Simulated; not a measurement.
# Bi2, r2SCAN0: a self-consistent calculation at fixed positions

Program: an electronic-structure code (development build), plane waves with its own PAW datasets. The cell is a known structure type with other elements put in, then strained and with its atoms displaced. It was generated, and needn't be a real material.

## Input

Lengths are in Å, energies in eV and positions fractional. Keys for the starting density, mixing and convergence are left out.

```yaml
crystal:
  lattice:
    - [1.842533, 3.152626, 0.015814]
    - [-1.856568, 3.160729, -0.021783]
    - [0.060713, -0.005565, 5.992373]
  atoms:
    - { symbol: Bi, position: [0.394079, 0.274134, 0.242434] }
    - { symbol: Bi, position: [0.500278, 0.7631, 0.650381] }
kpoints:
  mp_grid: { grid: [4, 4, 2], shift: [0, 0, 0] }
magnetization:
  spin_polarized: false
scf:
  occupations: { method: fermi_dirac, width: 0.1442 }
hamiltonian:
  pseudopotentials: { kind: paw }
  xc: r2scan0
basis:
  ecutwfc: 500
```

## Result

The hybrid ran on the mesh above. Its free energy and density were then corrected to a 6×6×3 mesh, by adding the change that an r2SCAN run showed between the two meshes.

- Free energy: -24816.2998 eV per cell, -12408.1499 eV per atom (its zero depends on the PAW datasets)
- Valence electrons: 30
- k-points at the start of the run: 20
- Spin: not polarised

Electrons near each atom are the smooth valence density's integral over a sphere (radii in Å: Bi 1.40). The spheres may overlap, only waves up to 11 Å⁻¹ are summed, and the values aren't ionic charges.

| Atom | Electrons |
|---|---|
| Bi 1 | 12.74 |
| Bi 2 | 12.74 |

Long-wave Fourier components of the smooth valence density, as its integral over the cell times exp(-iG·r), in electrons:

| h k l | d, Å | Re | Im |
|---|---|---|---|
| 0 0 1 | 5.991 | -6.70 | -2.34 |
| 0 1 0 | 3.197 | -0.56 | 0.07 |
| 1 0 0 | 3.185 | -14.9 | -5.13 |
| 1 1 0 | 3.157 | -4.76 | -1.04 |
| 0 0 2 | 2.996 | -10.2 | -8.17 |
| 0 1 -1 | 2.843 | 12.9 | -6.29 |
| 1 0 1 | 2.832 | -0.45 | -0.35 |
| 0 1 1 | 2.799 | -13.5 | -3.01 |
| 1 1 -1 | 2.795 | -12.0 | 1.47 |
| 1 0 -1 | 2.793 | 8.51 | -0.04 |
| 1 1 1 | 2.791 | 12.4 | 7.59 |
| 0 1 -2 | 2.207 | -3.72 | 3.76 |
| 1 0 2 | 2.200 | 5.36 | 8.44 |
| 1 1 -2 | 2.175 | 6.95 | -3.43 |

This state isn't known to be the ground state.
